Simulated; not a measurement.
# DyRh5, PBE +U: a self-consistent calculation at fixed positions

Program: an electronic-structure code (development build), plane waves with its own PAW datasets. The cell is a known structure type with other elements put in, at an estimated volume. It was generated, and needn't be a real material.

## Input

Lengths are in Å, energies in eV and positions fractional. Keys for the starting density, mixing and convergence are left out.

```yaml
crystal:
  lattice:
    - [2.53748819, 4.39505501, 0.0]
    - [-2.53748819, 4.39505501, 0.0]
    - [0.0, 0.0, 4.12329962]
  atoms:
    - { symbol: Dy, position: [0.0, 0.0, 0.0] }
    - { symbol: Rh, position: [0.3333, 0.3334, 0.0] }
    - { symbol: Rh, position: [0.6666, 0.6667, 0.0] }
    - { symbol: Rh, position: [0.5, 0.5, 0.5] }
    - { symbol: Rh, position: [0.5, 0.0, 0.5] }
    - { symbol: Rh, position: [0.0, 0.5, 0.5] }
kpoints:
  mp_grid: { grid: [4, 4, 5], shift: [0.0, 0.0, 0.0] }
magnetization:
  spin_polarized: true
scf:
  occupations: { method: cold, width: 0.0891 }
hamiltonian:
  pseudopotentials: { kind: paw }
  xc: pbe
  hubbard:
    projectors: all-electron-ortho-atomic
    sites:
      - { species: Dy, l: f, u_eff: 7.24 }
      - { species: Rh, l: d, u_eff: 2.2 }
basis:
  ecutwfc: 420
```

## Result

- Free energy: -42612.3261 eV per cell, -7102.0544 eV per atom (its zero depends on the PAW datasets)
- Energy extrapolated to zero smearing: -42612.3261 eV per cell
- Valence electrons: 105
- k-points at the start of the run: 42 (the crystal's symmetry wasn't imposed)
- Spin: collinear
- Total spin moment of the cell: about 4.8 μB

Electrons near each atom are the smooth valence density's integral over a sphere (radii in Å: Dy 1.40, Rh 1.40). The spheres may overlap, only waves up to 11 Å⁻¹ are summed, and the values aren't ionic charges. The spin moments are the program's own, from other spheres that don't overlap.

| Atom | Electrons | Spin moment, μB |
|---|---|---|
| Dy 1 | 17.74 | 5.04 |
| Rh 2 | 16.73 | -0.04 |
| Rh 3 | 16.73 | -0.04 |
| Rh 4 | 16.75 | -0.06 |
| Rh 5 | 16.75 | -0.06 |
| Rh 6 | 16.75 | -0.06 |

Long-wave Fourier components of the smooth valence density, as its integral over the cell times exp(-iG·r), in electrons:

| h k l | d, Å | Re | Im |
|---|---|---|---|
| 0 1 0 | 4.395 | -11.6 | 0.00 |
| 1 0 0 | 4.395 | -11.6 | 0.00 |
| 1 1 0 | 4.395 | -11.6 | 0.00 |
| 0 0 1 | 4.123 | 2.05 | 0.00 |
| 0 1 1 | 3.007 | 12.4 | 0.00 |
| 0 1 -1 | 3.007 | 12.4 | 0.00 |
| 1 0 1 | 3.007 | 12.4 | 0.00 |
| 1 0 -1 | 3.007 | 12.4 | 0.00 |
| 1 1 1 | 3.007 | 12.4 | 0.00 |
| 1 1 -1 | 3.007 | 12.4 | 0.00 |
| 1 -1 0 | 2.538 | 19.8 | 0.01 |
| 1 2 0 | 2.538 | 19.8 | -0.01 |
| 2 1 0 | 2.538 | 19.8 | 0.01 |
| 0 2 0 | 2.197 | 24.7 | 0.00 |

This state isn't known to be the ground state. An open f shell has many self-consistent states, and a run often ends in a higher one.
